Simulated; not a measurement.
# O4Na6K2, r2SCAN: a self-consistent calculation at fixed positions

Program: an electronic-structure code (development build), plane waves with its own PAW datasets. The cell is a known structure type with other elements put in, at an estimated volume. It was generated, and needn't be a real material.

## Input

Lengths are in Å, energies in eV and positions fractional. Keys for the starting density, mixing and convergence are left out.

```yaml
crystal:
  lattice:
    - [0.0, 0.0, 6.300725]
    - [5.808448, 0.0, 0.0]
    - [2.904224, 5.808448, -3.150363]
  atoms:
    - { symbol: O, position: [0.1344, 0.1391, 0.2688] }
    - { symbol: O, position: [0.8656, 0.8609, 0.7312] }
    - { symbol: O, position: [0.3656, 0.4079, 0.7312] }
    - { symbol: O, position: [0.6344, 0.5921, 0.2688] }
    - { symbol: Na, position: [0.25, 0.5, 0.0] }
    - { symbol: Na, position: [0.75, 0.5, 0.0] }
    - { symbol: K, position: [0.0, 0.0, 0.0] }
    - { symbol: K, position: [0.5, 0.0, 0.0] }
    - { symbol: Na, position: [0.4905, 0.7595, 0.481] }
    - { symbol: Na, position: [0.0095, 0.2405, 0.519] }
    - { symbol: Na, position: [0.5095, 0.2405, 0.519] }
    - { symbol: Na, position: [0.9905, 0.7595, 0.481] }
kpoints:
  mp_grid: { grid: [3, 4, 3], shift: [0.0, 0.5, 0.5] }
magnetization:
  spin_polarized: false
scf:
  occupations: { method: gaussian, width: 0.0165 }
  lower_state_search: "off"
hamiltonian:
  pseudopotentials: { kind: paw }
  xc: r2scan
basis:
  ecutwfc: 500
```

## Result

- Free energy: -14293.5491 eV per cell, -1191.1291 eV per atom (its zero depends on the PAW datasets)
- Energy extrapolated to zero smearing: -14293.5491 eV per cell
- Valence electrons: 96
- k-points at the start of the run: 12
- Spin: not polarised

Electrons near each atom are the smooth valence density's integral over a sphere (radii in Å: O 0.95, Na 1.40, K 1.40). The spheres may overlap, only waves up to 11 Å⁻¹ are summed, and the values aren't ionic charges.

| Atom | Electrons |
|---|---|
| O 1 | 5.58 |
| O 2 | 5.58 |
| O 3 | 5.58 |
| O 4 | 5.58 |
| Na 5 | 8.28 |
| Na 6 | 8.28 |
| K 7 | 8.12 |
| K 8 | 8.12 |
| Na 9 | 8.31 |
| Na 10 | 8.31 |
| Na 11 | 8.31 |
| Na 12 | 8.31 |

Long-wave Fourier components of the smooth valence density, as its integral over the cell times exp(-iG·r), in electrons:

| h k l | d, Å | Re | Im |
|---|---|---|---|
| 0 0 1 | 5.808 | -4.00 | 0.00 |
| 0 1 0 | 5.195 | -2.03 | 0.00 |
| 0 1 1 | 5.195 | -2.03 | 0.00 |
| 1 1 -1 | 3.441 | 20.1 | 0.00 |
| 1 -1 -2 | 3.441 | -20.1 | 0.00 |
| 1 1 1 | 3.441 | -20.1 | 0.00 |
| 1 -1 0 | 3.441 | 20.1 | 0.00 |
| 0 1 2 | 3.222 | -5.42 | 0.00 |
| 0 1 -1 | 3.222 | -5.42 | 0.00 |
| 2 0 -1 | 3.150 | -10.9 | 0.00 |
| 0 0 2 | 2.904 | 31.2 | 0.00 |
| 0 2 1 | 2.904 | 32.2 | 0.00 |
| 2 0 0 | 2.769 | 20.1 | 0.00 |
| 2 0 -2 | 2.769 | 20.1 | 0.00 |

This state isn't known to be the ground state.
